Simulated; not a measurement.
# F6ClB, a composed functional: a self-consistent calculation at fixed positions

Program: an electronic-structure code (development build), plane waves with its own PAW datasets. The cell is disordered. It was generated, and needn't be a real material.

## Input

Lengths are in Å, energies in eV and positions fractional. Keys for the starting density, mixing and convergence are left out.

```yaml
crystal:
  lattice:
    - [4.553529, -0.148489, 0.468906]
    - [-0.707318, 5.17664, -0.777596]
    - [0.173948, 0.60177, 4.636014]
  atoms:
    - { symbol: F, position: [0.563621, 0.564916, 0.147123] }
    - { symbol: F, position: [0.308558, 0.252576, 0.44546] }
    - { symbol: F, position: [0.3479, 0.746417, 0.538829] }
    - { symbol: F, position: [0.86615, 0.672388, 0.734621] }
    - { symbol: F, position: [0.958589, 0.459951, 0.321105] }
    - { symbol: F, position: [0.199051, 0.437077, 0.873609] }
    - { symbol: Cl, position: [0.715261, 0.131628, 0.739957] }
    - { symbol: B, position: [0.983143, 0.92722, 0.184339] }
kpoints:
  mp_grid: { grid: [4, 4, 4], shift: [0.0, 0.0, 0.5] }
magnetization:
  spin_polarized: false
scf:
  occupations: { method: fermi_dirac }
  lower_state_search: "off"
hamiltonian:
  pseudopotentials: { kind: paw }
  xc: { exchange: slater, correlation: lda }
basis:
  ecutwfc: 420
```

## Result

- Free energy: -5931.7199 eV per cell, -741.4650 eV per atom (its zero depends on the PAW datasets)
- Energy extrapolated to zero smearing: -5931.4813 eV per cell
- Valence electrons: 52
- k-points at the start of the run: 32
- Spin: not polarised

Electrons near each atom are the smooth valence density's integral over a sphere (radii in Å: F 0.96, Cl 1.28, B 1.15). The spheres may overlap, only waves up to 11 Å⁻¹ are summed, and the values aren't ionic charges.

| Atom | Electrons |
|---|---|
| F 1 | 6.33 |
| F 2 | 6.36 |
| F 3 | 6.34 |
| F 4 | 6.36 |
| F 5 | 6.35 |
| F 6 | 6.32 |
| Cl 7 | 5.66 |
| B 8 | 1.59 |

Long-wave Fourier components of the smooth valence density, as the integral over the cell of the density times exp(-iG·r), in electrons:

| h k l | d, Å | Re | Im |
|---|---|---|---|
| 0 1 0 | 5.196 | -15.9 | 1.03 |
| 0 0 1 | 4.636 | -6.78 | 2.89 |
| 1 0 0 | 4.466 | 1.12 | -3.16 |
| 1 -1 0 | 3.732 | 0.91 | 3.47 |
| 0 1 -1 | 3.460 | -0.82 | -4.23 |
| 0 1 1 | 3.458 | -6.65 | 4.59 |
| 1 0 1 | 3.452 | -0.63 | 8.11 |
| 1 1 0 | 3.123 | -7.48 | 1.19 |
| 1 -1 1 | 3.078 | 3.43 | -1.07 |
| 1 0 -1 | 3.023 | 2.09 | 3.20 |
| 1 -1 -1 | 2.761 | 7.15 | 5.71 |
| 1 1 1 | 2.708 | -7.04 | 0.04 |
| 0 2 0 | 2.598 | -1.30 | -3.97 |
| 1 1 -1 | 2.486 | 11.3 | 4.68 |

This state isn't known to be the ground state.
